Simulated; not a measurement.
# ZnCa2N2, PBE: a self-consistent calculation at fixed positions

Program: an electronic-structure code (development build), plane waves with its own PAW datasets. The cell matches entry 1005002 of the Crystallography Open Database, at 1.029 times its volume per atom.

## Input

Lengths are in Å, energies in eV and positions fractional. Keys for the starting density, mixing and convergence are left out.

```yaml
crystal:
  lattice:
    - [0.0, 3.618238, 0.0]
    - [3.618238, 0.0, 0.0]
    - [1.809119, 1.809119, -6.390504]
  atoms:
    - { symbol: Zn, position: [0.0, 0.0, 0.0] }
    - { symbol: Ca, position: [0.336, 0.336, 0.328] }
    - { symbol: Ca, position: [0.664, 0.664, 0.672] }
    - { symbol: "N", position: [0.1455, 0.1455, 0.709] }
    - { symbol: "N", position: [0.8545, 0.8545, 0.291] }
kpoints:
  mp_grid: { grid: [5, 5, 3], shift: [0.5, 0.5, 0.5] }
magnetization:
  spin_polarized: false
scf:
  occupations: { method: fermi_dirac }
  lower_state_search: "off"
hamiltonian:
  pseudopotentials: { kind: paw }
  xc: pbe
basis:
  ecutwfc: 420
```

## Result

- Free energy: -7724.2498 eV per cell, -1544.8500 eV per atom (its zero depends on the PAW datasets)
- Energy extrapolated to zero smearing: -7724.2490 eV per cell
- Valence electrons: 42
- k-points at the start of the run: 24
- Spin: not polarised

Electrons near each atom are the smooth valence density's integral over a sphere (radii in Å: Zn 1.40, Ca 1.40, N 1.02). The spheres may overlap, only waves up to 11 Å⁻¹ are summed, and the values aren't ionic charges.

| Atom | Electrons |
|---|---|
| Zn 1 | 11.85 |
| Ca 2 | 8.56 |
| Ca 3 | 8.56 |
| N 4 | 4.77 |
| N 5 | 4.77 |

Long-wave Fourier components of the smooth valence density, as the integral over the cell of the density times exp(-iG·r), in electrons:

| h k l | d, Å | Re | Im |
|---|---|---|---|
| 0 0 1 | 6.391 | 0.39 | 0.00 |
| 0 1 0 | 3.481 | 7.39 | 0.00 |
| 0 1 1 | 3.481 | 7.39 | 0.00 |
| 1 0 0 | 3.481 | 7.39 | 0.00 |
| 1 0 1 | 3.481 | 7.39 | 0.00 |
| 0 0 2 | 3.195 | -4.66 | 0.00 |
| 0 1 2 | 2.758 | 12.6 | 0.00 |
| 0 1 -1 | 2.758 | 12.6 | 0.00 |
| 1 0 2 | 2.758 | 12.6 | 0.00 |
| 1 0 -1 | 2.758 | 12.6 | 0.00 |
| 1 1 1 | 2.558 | 23.2 | 0.00 |
| 1 -1 0 | 2.558 | 23.2 | 0.00 |
| 1 1 0 | 2.375 | 1.56 | 0.00 |
| 1 1 2 | 2.375 | 1.56 | 0.00 |

This state isn't known to be the ground state.
